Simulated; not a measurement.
# Au4Lu3Y, a composed functional: a self-consistent calculation at fixed positions

Program: an electronic-structure code (development build), plane waves with its own PAW datasets. The cell is a crystal's, with a point defect. It was generated, and needn't be a real material.

## Input

Lengths are in Å, energies in eV and positions fractional. Keys for the starting density, mixing and convergence are left out.

```yaml
crystal:
  lattice:
    - [7.060872, 3.487037, -0.013057]
    - [0.004923, 6.964229, 0.013867]
    - [-0.009995, 0.006934, 3.517737]
  atoms:
    - { symbol: Au, position: [0.996566, 0.999158, 0.007596] }
    - { symbol: Au, position: [0.999365, 0.511725, 0.01101] }
    - { symbol: Au, position: [0.49937, 0.250739, 0.000585] }
    - { symbol: Au, position: [0.499753, 0.748167, 0.021502] }
    - { symbol: Lu, position: [0.254411, 0.129375, 0.513532] }
    - { symbol: "Y", position: [0.255744, 0.618198, 0.487179] }
    - { symbol: Lu, position: [0.746676, 0.372231, 0.50072] }
    - { symbol: Lu, position: [0.753529, 0.876086, 0.496793] }
kpoints:
  mp_grid: { grid: [3, 3, 5], shift: [0.0, 0.5, 0.5] }
magnetization:
  spin_polarized: false
scf:
  occupations: { method: fermi_dirac }
  lower_state_search: "off"
hamiltonian:
  pseudopotentials: { kind: paw }
  xc:
    exchange: { pbe: { weight: 1.0, kappa: 0.933, mu: 0.2143 } }
    correlation: pbe
basis:
  ecutwfc: 420
```

## Result

- Free energy: -100618.2887 eV per cell, -12577.2861 eV per atom (its zero depends on the PAW datasets)
- Energy extrapolated to zero smearing: -100618.2129 eV per cell
- Valence electrons: 162
- k-points at the start of the run: 23
- Spin: not polarised

Electrons near each atom are the smooth valence density's integral over a sphere (radii in Å: Au 1.40, Lu 1.40, Y 1.40). The spheres may overlap, only waves up to 11 Å⁻¹ are summed, and the values aren't ionic charges.

| Atom | Electrons |
|---|---|
| Au 1 | 17.92 |
| Au 2 | 17.92 |
| Au 3 | 17.96 |
| Au 4 | 17.92 |
| Lu 5 | 22.84 |
| Y 6 | 8.93 |
| Lu 7 | 22.84 |
| Lu 8 | 22.86 |

Long-wave Fourier components of the smooth valence density, as its integral over the cell times exp(-iG·r), in electrons:

| h k l | d, Å | Re | Im |
|---|---|---|---|
| 1 0 0 | 7.058 | -0.94 | 14.0 |
| 1 1 0 | 6.249 | -9.12 | -5.90 |
| 0 1 0 | 6.242 | 9.00 | -9.31 |
| 2 1 0 | 3.901 | -9.65 | 13.1 |
| 1 -1 0 | 3.896 | 9.98 | -9.77 |
| 2 0 0 | 3.529 | -8.91 | 2.38 |
| 0 0 1 | 3.518 | -9.05 | -2.63 |
| 1 2 0 | 3.482 | -9.02 | -0.35 |
| 1 0 -1 | 3.155 | -0.60 | -12.2 |
| 1 0 1 | 3.141 | 2.08 | -11.7 |
| 2 2 0 | 3.124 | 2.05 | -13.5 |
| 0 2 0 | 3.121 | -1.00 | 10.3 |
| 0 1 1 | 3.072 | -5.10 | 11.4 |
| 1 1 1 | 3.067 | 8.62 | 7.29 |

This state isn't known to be the ground state.
